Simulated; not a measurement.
# Zr2B2Si2, HSE06: a self-consistent calculation at fixed positions

Program: an electronic-structure code (development build), plane waves with its own PAW datasets. The cell is a known structure type with other elements put in, at an estimated volume. It was generated, and needn't be a real material.

## Input

Lengths are in Å, energies in eV and positions fractional. Keys for the starting density, mixing and convergence are left out.

```yaml
crystal:
  lattice:
    - [3.535068, 0.0, 0.0]
    - [0.0, 3.535068, 0.0]
    - [0.0, 0.0, 7.963946]
  atoms:
    - { symbol: Zr, position: [0.0, 0.5, 0.27] }
    - { symbol: Zr, position: [0.5, 0.0, 0.73] }
    - { symbol: B, position: [0.0, 0.5, 0.625] }
    - { symbol: B, position: [0.5, 0.0, 0.375] }
    - { symbol: Si, position: [0.0, 0.0, 0.0] }
    - { symbol: Si, position: [0.5, 0.5, 0.0] }
kpoints:
  mp_grid: { grid: [3, 3, 1], shift: [0, 0, 0] }
magnetization:
  spin_polarized: false
scf:
  occupations: { method: methfessel_paxton, width: 0.047 }
hamiltonian:
  pseudopotentials: { kind: paw }
  xc: hse06
basis:
  ecutwfc: 420
```

## Result

The hybrid ran on the mesh above. Its free energy and density were then corrected to a 5×5×3 mesh, by adding the change that a PBE run showed between the two meshes.

- Free energy: -9954.7193 eV per cell, -1659.1199 eV per atom (its zero depends on the PAW datasets)
- Valence electrons: 38
- k-points at the start of the run: 3
- Spin: not polarised

Electrons near each atom are the smooth valence density's integral over a sphere (radii in Å: Zr 1.40, B 1.15, Si 1.40). The spheres may overlap, only waves up to 11 Å⁻¹ are summed, and the values aren't ionic charges.

| Atom | Electrons |
|---|---|
| Zr 1 | 10.00 |
| Zr 2 | 10.00 |
| B 3 | 2.31 |
| B 4 | 2.31 |
| Si 5 | 3.63 |
| Si 6 | 3.63 |

Long-wave Fourier components of the smooth valence density, as its integral over the cell times exp(-iG·r), in electrons:

| h k l | d, Å | Re | Im |
|---|---|---|---|
| 0 0 1 | 7.964 | 0.28 | 0.00 |
| 0 0 2 | 3.982 | -11.3 | 0.00 |
| 0 1 1 | 3.231 | 0.00 | 10.5 |
| 0 1 -1 | 3.231 | 0.00 | -10.5 |
| 1 0 1 | 3.231 | 0.00 | -10.5 |
| 1 0 -1 | 3.231 | 0.00 | 10.5 |
| 0 0 3 | 2.655 | 6.38 | 0.00 |
| 0 1 2 | 2.644 | 0.00 | -0.40 |
| 0 1 -2 | 2.644 | 0.00 | 0.40 |
| 1 0 2 | 2.644 | 0.00 | 0.40 |
| 1 0 -2 | 2.644 | 0.00 | -0.40 |
| 1 1 0 | 2.500 | -9.65 | 0.00 |
| 1 -1 0 | 2.500 | -9.65 | 0.00 |
| 1 1 1 | 2.385 | 2.76 | 0.00 |

This state isn't known to be the ground state.
